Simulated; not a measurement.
# N2Si2C2, r2SCAN: a self-consistent calculation at fixed positions

Program: an electronic-structure code (development build), plane waves with its own PAW datasets. The cell is strained, with displaced atoms. It was generated, and needn't be a real material.

## Input

Lengths are in Å, energies in eV and positions fractional. Keys for the starting density, mixing and convergence are left out.

```yaml
crystal:
  lattice:
    - [-2.138475, 4.286161, 2.161438]
    - [2.096499, -0.003624, 2.126711]
    - [2.091913, 2.119319, 0.000962]
  atoms:
    - { symbol: "N", position: [0.144464, 0.391054, 0.191761] }
    - { symbol: "N", position: [0.634488, 0.880887, 0.199773] }
    - { symbol: Si, position: [0.989943, 0.996993, 0.064551] }
    - { symbol: Si, position: [0.506052, 0.515003, 0.979128] }
    - { symbol: C, position: [0.373947, 0.136018, 0.762686] }
    - { symbol: C, position: [0.892963, 0.630218, 0.734438] }
kpoints:
  mp_grid: { grid: [4, 7, 7], shift: [0.5, 0.5, 0.0] }
magnetization:
  spin_polarized: false
scf:
  occupations: { method: fermi_dirac, width: 0.026 }
  lower_state_search: "off"
hamiltonian:
  pseudopotentials: { kind: paw }
  xc: r2scan
basis:
  ecutwfc: 500
```

## Result

- Free energy: -2535.5838 eV per cell, -422.5973 eV per atom (its zero depends on the PAW datasets)
- Energy extrapolated to zero smearing: -2535.5807 eV per cell
- Valence electrons: 26
- k-points at the start of the run: 98
- Spin: not polarised

Electrons near each atom are the smooth valence density's integral over a sphere (radii in Å: N 1.02, Si 1.40, C 1.06). The spheres may overlap, only waves up to 11 Å⁻¹ are summed, and the values aren't ionic charges.

| Atom | Electrons |
|---|---|
| N 1 | 5.30 |
| N 2 | 5.36 |
| Si 3 | 7.10 |
| Si 4 | 6.80 |
| C 5 | 4.40 |
| C 6 | 4.56 |

Long-wave Fourier components of the smooth valence density, as its integral over the cell times exp(-iG·r), in electrons:

| h k l | d, Å | Re | Im |
|---|---|---|---|
| 1 0 0 | 4.951 | 0.08 | -0.18 |
| 0 1 0 | 2.562 | -0.16 | 0.22 |
| 1 0 1 | 2.556 | -0.19 | -0.34 |
| 0 1 1 | 2.533 | 0.27 | -0.67 |
| 2 0 0 | 2.475 | 0.63 | -1.61 |
| 1 -1 0 | 2.449 | 1.23 | 1.81 |
| 1 1 1 | 2.443 | -0.26 | 1.44 |
| 0 0 1 | 2.442 | 2.80 | -1.63 |
| 1 1 0 | 2.135 | -7.35 | 1.09 |
| 2 0 1 | 2.132 | -7.41 | -0.53 |
| 1 -1 -1 | 2.104 | -7.07 | 1.92 |
| 2 1 1 | 1.958 | 0.25 | -0.33 |
| 2 -1 0 | 1.951 | -0.15 | -0.35 |
| 1 0 -1 | 1.946 | -0.26 | -0.41 |

This state isn't known to be the ground state.
